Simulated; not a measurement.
# RuSrEuH6, PBE: a self-consistent calculation at fixed positions

Program: an electronic-structure code (development build), plane waves with its own PAW datasets. The cell is a crystal's, with a point defect. It was generated, and needn't be a real material.

## Input

Lengths are in Å, energies in eV and positions fractional. Keys for the starting density, mixing and convergence are left out.

```yaml
crystal:
  lattice:
    - [-0.030071, 3.961703, 3.968186]
    - [3.955421, -0.003983, 3.942097]
    - [3.940523, 3.920717, 0.010916]
  atoms:
    - { symbol: Ru, position: [0.006828, 0.003528, 0.002205] }
    - { symbol: Sr, position: [0.261947, 0.263592, 0.235517] }
    - { symbol: Eu, position: [0.742158, 0.74756, 0.753293] }
    - { symbol: H, position: [0.794301, 0.21469, 0.221124] }
    - { symbol: H, position: [0.216719, 0.761373, 0.228046] }
    - { symbol: H, position: [0.220967, 0.78811, 0.759865] }
    - { symbol: H, position: [0.772819, 0.232441, 0.770245] }
    - { symbol: H, position: [0.224461, 0.202952, 0.791568] }
    - { symbol: H, position: [0.805961, 0.763492, 0.205089] }
kpoints:
  mp_grid: { grid: [4, 4, 4], shift: [0.0, 0.0, 0.5] }
magnetization:
  spin_polarized: false
scf:
  occupations: { method: fermi_dirac }
  lower_state_search: "off"
hamiltonian:
  pseudopotentials: { kind: paw }
  xc: pbe
basis:
  ecutwfc: 420
```

## Result

- Free energy: -18282.3687 eV per cell, -2031.3743 eV per atom (its zero depends on the PAW datasets)
- Energy extrapolated to zero smearing: -18281.9185 eV per cell
- Valence electrons: 49
- k-points at the start of the run: 32
- Spin: not polarised

Electrons near each atom are the smooth valence density's integral over a sphere (radii in Å: Ru 1.40, Sr 1.40, Eu 1.40, H 0.66). The spheres may overlap, only waves up to 11 Å⁻¹ are summed, and the values aren't ionic charges.

| Atom | Electrons |
|---|---|
| Ru 1 | 15.50 |
| Sr 2 | 7.98 |
| Eu 3 | 14.64 |
| H 4 | 0.67 |
| H 5 | 0.67 |
| H 6 | 0.64 |
| H 7 | 0.63 |
| H 8 | 0.70 |
| H 9 | 0.66 |

Long-wave Fourier components of the smooth valence density, as its integral over the cell times exp(-iG·r), in electrons:

| h k l | d, Å | Re | Im |
|---|---|---|---|
| 1 0 0 | 4.601 | 12.9 | 5.45 |
| 0 1 0 | 4.560 | 12.9 | 5.80 |
| 1 1 1 | 4.554 | 14.7 | -7.01 |
| 0 0 1 | 4.537 | 14.6 | 5.88 |
| 0 1 1 | 3.963 | -4.23 | -0.28 |
| 1 1 0 | 3.950 | -4.07 | -0.62 |
| 1 0 1 | 3.943 | -4.24 | -1.32 |
| 1 -1 0 | 2.811 | 21.2 | -0.06 |
| 2 1 1 | 2.804 | 21.1 | -0.95 |
| 1 0 -1 | 2.803 | 21.2 | -0.03 |
| 1 2 1 | 2.792 | 21.0 | -1.09 |
| 1 1 2 | 2.779 | 20.9 | -0.66 |
| 0 1 -1 | 2.777 | 20.9 | -0.69 |
| 1 -1 -1 | 2.400 | 7.95 | -4.43 |

This state isn't known to be the ground state.
